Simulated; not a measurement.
# Cs2Sn2Br4, r2SCAN: a self-consistent calculation at fixed positions

Program: an electronic-structure code (development build), plane waves with its own PAW datasets. The cell is a known structure type with other elements put in, at an estimated volume. It was generated, and needn't be a real material.

## Input

Lengths are in Å, energies in eV and positions fractional. Keys for the starting density, mixing and convergence are left out.

```yaml
crystal:
  lattice:
    - [0.0, 4.641476, 0.0]
    - [10.090827, -2.320738, 0.0]
    - [0.0, 0.0, -6.032895]
  atoms:
    - { symbol: Cs, position: [0.583, 0.166, 0.75] }
    - { symbol: Cs, position: [0.417, 0.834, 0.25] }
    - { symbol: Sn, position: [0.2, 0.4, 0.25] }
    - { symbol: Sn, position: [0.8, 0.6, 0.75] }
    - { symbol: Br, position: [0.929, 0.858, 0.75] }
    - { symbol: Br, position: [0.071, 0.142, 0.25] }
    - { symbol: Br, position: [0.22, 0.44, 0.75] }
    - { symbol: Br, position: [0.78, 0.56, 0.25] }
kpoints:
  mp_grid: { grid: [4, 2, 3], shift: [0.0, 0.5, 0.0] }
magnetization:
  spin_polarized: false
scf:
  occupations: { method: fermi_dirac }
  lower_state_search: "off"
hamiltonian:
  pseudopotentials: { kind: paw }
  xc: r2scan
basis:
  ecutwfc: 500
```

## Result

- Free energy: -34626.3523 eV per cell, -4328.2940 eV per atom (its zero depends on the PAW datasets)
- Energy extrapolated to zero smearing: -34626.2927 eV per cell
- Valence electrons: 74
- k-points at the start of the run: 8
- Spin: not polarised

Electrons near each atom are the smooth valence density's integral over a sphere (radii in Å: Cs 1.40, Sn 1.40, Br 1.40). The spheres may overlap, only waves up to 11 Å⁻¹ are summed, and the values aren't ionic charges.

| Atom | Electrons |
|---|---|
| Cs 1 | 6.68 |
| Cs 2 | 6.68 |
| Sn 3 | 12.17 |
| Sn 4 | 12.17 |
| Br 5 | 6.15 |
| Br 6 | 6.15 |
| Br 7 | 6.14 |
| Br 8 | 6.14 |

Long-wave Fourier components of the smooth valence density, as its integral over the cell times exp(-iG·r), in electrons:

| h k l | d, Å | Re | Im |
|---|---|---|---|
| 0 1 0 | 10.091 | -17.2 | 0.00 |
| 0 1 1 | 5.178 | -7.41 | 0.00 |
| 0 1 -1 | 5.178 | 7.41 | 0.00 |
| 0 2 0 | 5.045 | 6.55 | 0.00 |
| 1 0 0 | 4.523 | 7.97 | 0.00 |
| 1 -1 0 | 4.523 | 7.97 | 0.00 |
| 0 2 1 | 3.870 | 12.5 | 0.00 |
| 0 2 -1 | 3.870 | -12.5 | 0.00 |
| 1 1 0 | 3.820 | -18.2 | 0.00 |
| 1 -2 0 | 3.820 | -18.2 | 0.00 |
| 1 0 1 | 3.619 | -17.7 | 0.00 |
| 1 0 -1 | 3.619 | 17.7 | 0.00 |
| 1 -1 1 | 3.619 | 17.7 | 0.00 |
| 1 -1 -1 | 3.619 | -17.7 | 0.00 |

This state isn't known to be the ground state.
